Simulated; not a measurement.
# TmRu2Ge2, PBE: a self-consistent calculation at fixed positions

Program: an electronic-structure code (development build), plane waves with its own PAW datasets. The cell is a known structure type with other elements put in, then strained and with its atoms displaced. It was generated, and needn't be a real material.

## Input

Lengths are in Å, energies in eV and positions fractional. Keys for the starting density, mixing and convergence are left out.

```yaml
crystal:
  lattice:
    - [0.008907, 4.033335, 0.008656]
    - [4.041043, 0.008907, -0.004445]
    - [2.030515, 2.010331, -5.021678]
  atoms:
    - { symbol: Tm, position: [0.007064, 0.009331, 0.007032] }
    - { symbol: Ru, position: [0.760363, 0.249724, 0.503698] }
    - { symbol: Ru, position: [0.26169, 0.739732, 0.499315] }
    - { symbol: Ge, position: [0.365573, 0.375651, 0.236279] }
    - { symbol: Ge, position: [0.627932, 0.630637, 0.750152] }
kpoints:
  mp_grid: { grid: [5, 5, 4], shift: [0.0, 0.0, 0.0] }
magnetization:
  spin_polarized: false
scf:
  occupations: { method: fermi_dirac }
  lower_state_search: "off"
hamiltonian:
  pseudopotentials: { kind: paw }
  xc: pbe
basis:
  ecutwfc: 420
```

## Result

- Free energy: -33261.0128 eV per cell, -6652.2026 eV per atom (its zero depends on the PAW datasets)
- Energy extrapolated to zero smearing: -33260.7834 eV per cell
- Valence electrons: 83
- k-points at the start of the run: 51
- Spin: not polarised

Electrons near each atom are the smooth valence density's integral over a sphere (radii in Å: Tm 1.40, Ru 1.40, Ge 1.40). The spheres may overlap, only waves up to 11 Å⁻¹ are summed, and the values aren't ionic charges.

| Atom | Electrons |
|---|---|
| Tm 1 | 20.88 |
| Ru 2 | 15.51 |
| Ru 3 | 15.49 |
| Ge 4 | 13.62 |
| Ge 5 | 13.73 |

Long-wave Fourier components of the smooth valence density, as its integral over the cell times exp(-iG·r), in electrons:

| h k l | d, Å | Re | Im |
|---|---|---|---|
| 0 0 1 | 5.024 | -5.95 | -0.57 |
| 0 1 1 | 3.752 | 2.40 | -2.17 |
| 1 0 0 | 3.748 | 2.83 | -1.08 |
| 0 1 0 | 3.746 | 1.83 | -0.77 |
| 1 0 1 | 3.737 | 0.86 | -2.59 |
| 1 1 1 | 2.861 | 15.4 | -0.59 |
| 1 -1 0 | 2.848 | 15.7 | 2.88 |
| 1 0 -1 | 2.582 | 27.0 | -0.30 |
| 0 1 2 | 2.582 | 24.3 | -1.39 |
| 0 1 -1 | 2.576 | 26.7 | -0.95 |
| 1 0 2 | 2.571 | 25.3 | -0.79 |
| 0 0 2 | 2.512 | 12.6 | -3.03 |
| 1 1 0 | 2.488 | 28.8 | -2.02 |
| 1 1 2 | 2.485 | 31.9 | -3.31 |

This state isn't known to be the ground state.
